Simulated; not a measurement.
# YbAu, PBE: a self-consistent calculation at fixed positions

Program: an electronic-structure code (development build), plane waves with its own PAW datasets. The cell is a crystal's, with a point defect. It was generated, and needn't be a real material.

## Input

Lengths are in Å, energies in eV and positions fractional. Keys for the starting density, mixing and convergence are left out.

```yaml
crystal:
  lattice:
    - [0.044754, 3.432317, 3.375986]
    - [3.40232, 0.014115, 3.406625]
    - [3.39393, 3.454566, 0.022505]
  atoms:
    - { symbol: Yb, position: [0.265323, 0.186968, 0.265064] }
    - { symbol: Au, position: [0.989156, 0.946709, 0.001195] }
kpoints:
  mp_grid: { grid: [5, 5, 5], shift: [0.0, 0.0, 0.0] }
magnetization:
  spin_polarized: false
scf:
  occupations: { method: gaussian, width: 0.0493 }
  lower_state_search: "off"
hamiltonian:
  pseudopotentials: { kind: paw }
  xc: pbe
basis:
  ecutwfc: 420
```

## Result

- Free energy: -26944.7308 eV per cell, -13472.3654 eV per atom (its zero depends on the PAW datasets)
- Energy extrapolated to zero smearing: -26944.7268 eV per cell
- Valence electrons: 43
- k-points at the start of the run: 63
- Spin: not polarised

Electrons near each atom are the smooth valence density's integral over a sphere (radii in Å: Yb 1.40, Au 1.40). The spheres may overlap, only waves up to 11 Å⁻¹ are summed, and the values aren't ionic charges.

| Atom | Electrons |
|---|---|
| Yb 1 | 21.99 |
| Au 2 | 17.84 |

Long-wave Fourier components of the smooth valence density, as the integral over the cell of the density times exp(-iG·r), in electrons:

| h k l | d, Å | Re | Im |
|---|---|---|---|
| 1 1 1 | 3.954 | 9.36 | 23.9 |
| 0 1 0 | 3.932 | 20.7 | -12.6 |
| 0 0 1 | 3.919 | 12.4 | -18.7 |
| 1 0 0 | 3.885 | 12.3 | -17.5 |
| 1 0 1 | 3.436 | -4.33 | 4.17 |
| 1 1 0 | 3.380 | -4.90 | -0.12 |
| 0 1 1 | 3.375 | -4.54 | -1.06 |
| 1 1 2 | 2.421 | 22.8 | 5.11 |
| 0 1 -1 | 2.413 | 21.3 | 9.83 |
| 1 2 1 | 2.407 | 18.7 | 14.2 |
| 2 1 1 | 2.406 | 22.4 | 5.69 |
| 1 -1 0 | 2.395 | 21.4 | -9.12 |
| 1 0 -1 | 2.370 | 23.1 | 0.67 |
| 2 1 2 | 2.073 | 6.83 | -9.13 |

This state isn't known to be the ground state.
